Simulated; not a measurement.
# Sc2Cl6, a composed functional: a self-consistent calculation at fixed positions

Program: an electronic-structure code (development build), plane waves with its own PAW datasets. The cell is strained, with displaced atoms. It was generated, and needn't be a real material.

## Input

Lengths are in Å, energies in eV and positions fractional. Keys for the starting density, mixing and convergence are left out.

```yaml
crystal:
  lattice:
    - [6.435074, -0.04216, 0.030258]
    - [-3.254048, 5.486135, 0.097139]
    - [0.052476, -3.522827, 6.016627]
  atoms:
    - { symbol: Sc, position: [0.341012, 0.670971, 0.02074] }
    - { symbol: Sc, position: [0.681145, 0.354516, 0.013823] }
    - { symbol: Cl, position: [0.727158, 0.143243, 0.233194] }
    - { symbol: Cl, position: [0.07175, 0.824574, 0.243161] }
    - { symbol: Cl, position: [0.412141, 0.508172, 0.22217] }
    - { symbol: Cl, position: [0.270535, 0.834239, 0.749586] }
    - { symbol: Cl, position: [0.926681, 0.186332, 0.741318] }
    - { symbol: Cl, position: [0.578512, 0.506477, 0.768374] }
kpoints:
  mp_grid: { grid: [4, 4, 3], shift: [0.0, 0.5, 0.5] }
magnetization:
  spin_polarized: false
scf:
  occupations: { method: fermi_dirac }
  lower_state_search: "off"
hamiltonian:
  pseudopotentials: { kind: paw }
  xc: { exchange: slater, correlation: lda }
basis:
  ecutwfc: 420
```

## Result

- Free energy: -10458.4812 eV per cell, -1307.3102 eV per atom (its zero depends on the PAW datasets)
- Energy extrapolated to zero smearing: -10458.4812 eV per cell
- Valence electrons: 64
- k-points at the start of the run: 24
- Spin: not polarised

Electrons near each atom are the smooth valence density's integral over a sphere (radii in Å: Sc 1.40, Cl 1.28). The spheres may overlap, only waves up to 11 Å⁻¹ are summed, and the values aren't ionic charges.

| Atom | Electrons |
|---|---|
| Sc 1 | 9.65 |
| Sc 2 | 9.43 |
| Cl 3 | 6.20 |
| Cl 4 | 6.18 |
| Cl 5 | 6.26 |
| Cl 6 | 6.14 |
| Cl 7 | 6.13 |
| Cl 8 | 6.17 |

Long-wave Fourier components of the smooth valence density, as the integral over the cell of the density times exp(-iG·r), in electrons:

| h k l | d, Å | Re | Im |
|---|---|---|---|
| 0 0 1 | 6.088 | 20.4 | -1.69 |
| 1 -1 0 | 5.352 | -8.83 | 1.31 |
| 1 0 0 | 5.319 | -9.45 | 0.30 |
| 0 1 -1 | 5.175 | -11.9 | 0.89 |
| 0 1 0 | 4.773 | -9.09 | 1.55 |
| 1 -1 1 | 4.734 | -7.12 | 0.49 |
| 1 0 -1 | 4.660 | -9.62 | -0.02 |
| 1 0 1 | 3.567 | -7.61 | 1.25 |
| 1 -1 -1 | 3.554 | -5.62 | -0.53 |
| 0 1 -2 | 3.435 | -7.41 | -1.34 |
| 2 -1 0 | 3.217 | 3.40 | -1.25 |
| 1 -2 1 | 3.187 | 1.28 | -0.99 |
| 1 1 -1 | 3.151 | 0.79 | -0.17 |
| 0 1 1 | 3.094 | -6.70 | 0.74 |

This state isn't known to be the ground state.
